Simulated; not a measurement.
# Ta2La2In4, PBE: a self-consistent calculation at fixed positions

Program: an electronic-structure code (development build), plane waves with its own PAW datasets. The cell is a known structure type with other elements put in, at an estimated volume. It was generated, and needn't be a real material.

## Input

Lengths are in Å, energies in eV and positions fractional. Keys for the starting density, mixing and convergence are left out.

```yaml
crystal:
  lattice:
    - [4.646146, 0.0, 0.0]
    - [2.323073, -5.38105, 0.0]
    - [0.0, 0.0, -7.47727]
  atoms:
    - { symbol: Ta, position: [0.70764, 0.58472, 0.75] }
    - { symbol: Ta, position: [0.29236, 0.41528, 0.25] }
    - { symbol: La, position: [0.42454, 0.15092, 0.75] }
    - { symbol: La, position: [0.57546, 0.84908, 0.25] }
    - { symbol: In, position: [0.13949, 0.72102, 0.94872] }
    - { symbol: In, position: [0.86051, 0.27898, 0.44872] }
    - { symbol: In, position: [0.86051, 0.27898, 0.05128] }
    - { symbol: In, position: [0.13949, 0.72102, 0.55128] }
kpoints:
  mp_grid: { grid: [4, 4, 3], shift: [0.0, 0.5, 0.5] }
magnetization:
  spin_polarized: false
scf:
  occupations: { method: fermi_dirac }
  lower_state_search: "off"
hamiltonian:
  pseudopotentials: { kind: paw }
  xc: pbe
basis:
  ecutwfc: 420
```

## Result

- Free energy: -54755.2115 eV per cell, -6844.4014 eV per atom (its zero depends on the PAW datasets)
- Energy extrapolated to zero smearing: -54755.1383 eV per cell
- Valence electrons: 100
- k-points at the start of the run: 12
- Spin: not polarised

Electrons near each atom are the smooth valence density's integral over a sphere (radii in Å: Ta 1.40, La 1.40, In 1.40). The spheres may overlap, only waves up to 11 Å⁻¹ are summed, and the values aren't ionic charges.

| Atom | Electrons |
|---|---|
| Ta 1 | 11.24 |
| Ta 2 | 11.24 |
| La 3 | 8.31 |
| La 4 | 8.31 |
| In 5 | 11.72 |
| In 6 | 11.72 |
| In 7 | 11.72 |
| In 8 | 11.72 |

Long-wave Fourier components of the smooth valence density, as its integral over the cell times exp(-iG·r), in electrons:

| h k l | d, Å | Re | Im |
|---|---|---|---|
| 0 1 0 | 5.381 | -16.5 | 0.00 |
| 0 1 1 | 4.368 | -10.9 | 0.00 |
| 0 1 -1 | 4.368 | 10.9 | 0.00 |
| 1 0 0 | 4.266 | 8.65 | 0.00 |
| 1 1 0 | 4.266 | 8.65 | 0.00 |
| 0 0 2 | 3.739 | 1.16 | 0.00 |
| 1 0 1 | 3.705 | -2.08 | 0.00 |
| 1 0 -1 | 3.705 | 2.08 | 0.00 |
| 1 1 1 | 3.705 | 2.08 | 0.00 |
| 1 1 -1 | 3.705 | -2.08 | 0.00 |
| 0 1 2 | 3.070 | 2.27 | 0.00 |
| 0 1 -2 | 3.070 | 2.27 | 0.00 |
| 1 2 0 | 2.840 | -17.5 | 0.00 |
| 1 -1 0 | 2.840 | -17.5 | 0.00 |

This state isn't known to be the ground state.
